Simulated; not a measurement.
# ZrRb2Cl6, a composed functional: a self-consistent calculation at fixed positions

Program: an electronic-structure code (development build), plane waves with its own PAW datasets. The cell is strained, with displaced atoms. It was generated, and needn't be a real material.

## Input

Lengths are in Å, energies in eV and positions fractional. Keys for the starting density, mixing and convergence are left out.

```yaml
crystal:
  lattice:
    - [-0.003278, 5.159277, 5.143083]
    - [5.121023, 0.009394, 5.130411]
    - [5.121519, 5.1471, 0.008899]
  atoms:
    - { symbol: Zr, position: [0.011358, 0.013339, 0.998336] }
    - { symbol: Rb, position: [0.270421, 0.244524, 0.243503] }
    - { symbol: Rb, position: [0.746991, 0.752325, 0.775696] }
    - { symbol: Cl, position: [0.746045, 0.242942, 0.248847] }
    - { symbol: Cl, position: [0.249066, 0.766102, 0.255618] }
    - { symbol: Cl, position: [0.268532, 0.720459, 0.813] }
    - { symbol: Cl, position: [0.781841, 0.216407, 0.758271] }
    - { symbol: Cl, position: [0.251712, 0.254137, 0.750717] }
    - { symbol: Cl, position: [0.770737, 0.762466, 0.224971] }
kpoints:
  mp_grid: { grid: [3, 3, 3], shift: [0.0, 0.5, 0.5] }
magnetization:
  spin_polarized: false
scf:
  occupations: { method: gaussian, width: 0.1072 }
  lower_state_search: "off"
hamiltonian:
  pseudopotentials: { kind: paw }
  xc: { exchange: { b88: 0.55, rpbe: 0.45 }, correlation: pbe }
basis:
  ecutwfc: 420
```

## Result

- Free energy: -17266.7474 eV per cell, -1918.5275 eV per atom (its zero depends on the PAW datasets)
- Energy extrapolated to zero smearing: -17266.7474 eV per cell
- Valence electrons: 72
- k-points at the start of the run: 14
- Spin: not polarised

Electrons near each atom are the smooth valence density's integral over a sphere (radii in Å: Zr 1.40, Rb 1.40, Cl 1.28). The spheres may overlap, only waves up to 11 Å⁻¹ are summed, and the values aren't ionic charges.

| Atom | Electrons |
|---|---|
| Zr 1 | 9.95 |
| Rb 2 | 7.45 |
| Rb 3 | 7.45 |
| Cl 4 | 6.25 |
| Cl 5 | 6.24 |
| Cl 6 | 6.26 |
| Cl 7 | 6.27 |
| Cl 8 | 6.25 |
| Cl 9 | 6.25 |

Long-wave Fourier components of the smooth valence density, as the integral over the cell of the density times exp(-iG·r), in electrons:

| h k l | d, Å | Re | Im |
|---|---|---|---|
| 1 0 0 | 5.940 | 9.51 | -0.76 |
| 1 1 1 | 5.935 | 10.5 | -1.51 |
| 0 0 1 | 5.921 | 14.3 | -0.45 |
| 0 1 0 | 5.920 | 11.1 | -0.68 |
| 1 0 1 | 5.149 | 6.54 | 0.03 |
| 1 1 0 | 5.132 | 6.99 | 0.89 |
| 0 1 1 | 5.123 | 7.09 | 1.28 |
| 2 1 1 | 3.642 | 7.86 | -1.94 |
| 1 -1 0 | 3.632 | 8.88 | 1.99 |
| 1 1 2 | 3.631 | 9.26 | 1.37 |
| 0 1 -1 | 3.627 | 7.85 | 2.92 |
| 1 0 -1 | 3.627 | 8.49 | -1.00 |
| 1 2 1 | 3.624 | 8.03 | -1.89 |
| 2 0 1 | 3.107 | 2.66 | 0.24 |

This state isn't known to be the ground state.
